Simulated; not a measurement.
# BeK4As2, r2SCANh: a self-consistent calculation at fixed positions

Program: an electronic-structure code (development build), plane waves with its own PAW datasets. The cell matches entry 8104384 of the Crystallography Open Database, at 0.982 times its volume per atom.

## Input

Lengths are in Å, energies in eV and positions fractional. Keys for the starting density, mixing and convergence are left out.

```yaml
crystal:
  lattice:
    - [2.822901, 4.889407, 0.0]
    - [-2.822901, 4.889407, 0.0]
    - [0.0, -3.259601, 8.547167]
  atoms:
    - { symbol: Be, position: [0.0, 0.0, 0.0] }
    - { symbol: K, position: [0.37615, 0.37615, 0.12845] }
    - { symbol: K, position: [0.62385, 0.62385, 0.87155] }
    - { symbol: As, position: [0.07985, 0.07985, 0.23955] }
    - { symbol: As, position: [0.92015, 0.92015, 0.76045] }
    - { symbol: K, position: [0.20833, 0.20833, 0.62499] }
    - { symbol: K, position: [0.79167, 0.79167, 0.37501] }
kpoints:
  mp_grid: { grid: [2, 2, 1], shift: [0, 0, 0] }
magnetization:
  spin_polarized: false
scf:
  occupations: { method: fermi_dirac, width: 0.0334 }
hamiltonian:
  pseudopotentials: { kind: paw }
  xc: r2scanh
basis:
  ecutwfc: 500
```

## Result

The hybrid ran on the mesh above. Its free energy and density were then corrected to a 4×4×2 mesh, by adding the change that an r2SCAN run showed between the two meshes.

- Free energy: -15995.5369 eV per cell, -2285.0767 eV per atom (its zero depends on the PAW datasets)
- Valence electrons: 68
- k-points at the start of the run: 3
- Spin: not polarised

Electrons near each atom are the smooth valence density's integral over a sphere (radii in Å: Be 1.31, K 1.40, As 1.40). The spheres may overlap, only waves up to 11 Å⁻¹ are summed, and the values aren't ionic charges.

| Atom | Electrons |
|---|---|
| Be 1 | 2.12 |
| K 2 | 7.84 |
| K 3 | 7.84 |
| As 4 | 14.15 |
| As 5 | 14.15 |
| K 6 | 7.84 |
| K 7 | 7.84 |

Long-wave Fourier components of the smooth valence density, as its integral over the cell times exp(-iG·r), in electrons:

| h k l | d, Å | Re | Im |
|---|---|---|---|
| 0 0 1 | 8.547 | 3.37 | 0.00 |
| 0 1 0 | 4.803 | 17.7 | 0.00 |
| 1 0 0 | 4.803 | 17.7 | 0.00 |
| 1 1 -1 | 4.803 | 17.7 | 0.00 |
| 0 1 -1 | 4.569 | 3.40 | 0.00 |
| 1 0 -1 | 4.569 | 3.40 | 0.00 |
| 1 1 0 | 4.569 | 3.40 | 0.00 |
| 0 0 2 | 4.274 | -24.2 | 0.00 |
| 0 1 1 | 3.888 | -15.2 | 0.00 |
| 1 0 1 | 3.888 | -15.2 | 0.00 |
| 1 1 -2 | 3.888 | -15.2 | 0.00 |
| 0 1 -2 | 3.539 | 2.23 | 0.00 |
| 1 0 -2 | 3.539 | 2.23 | 0.00 |
| 1 1 1 | 3.539 | 2.23 | 0.00 |

This state isn't known to be the ground state.
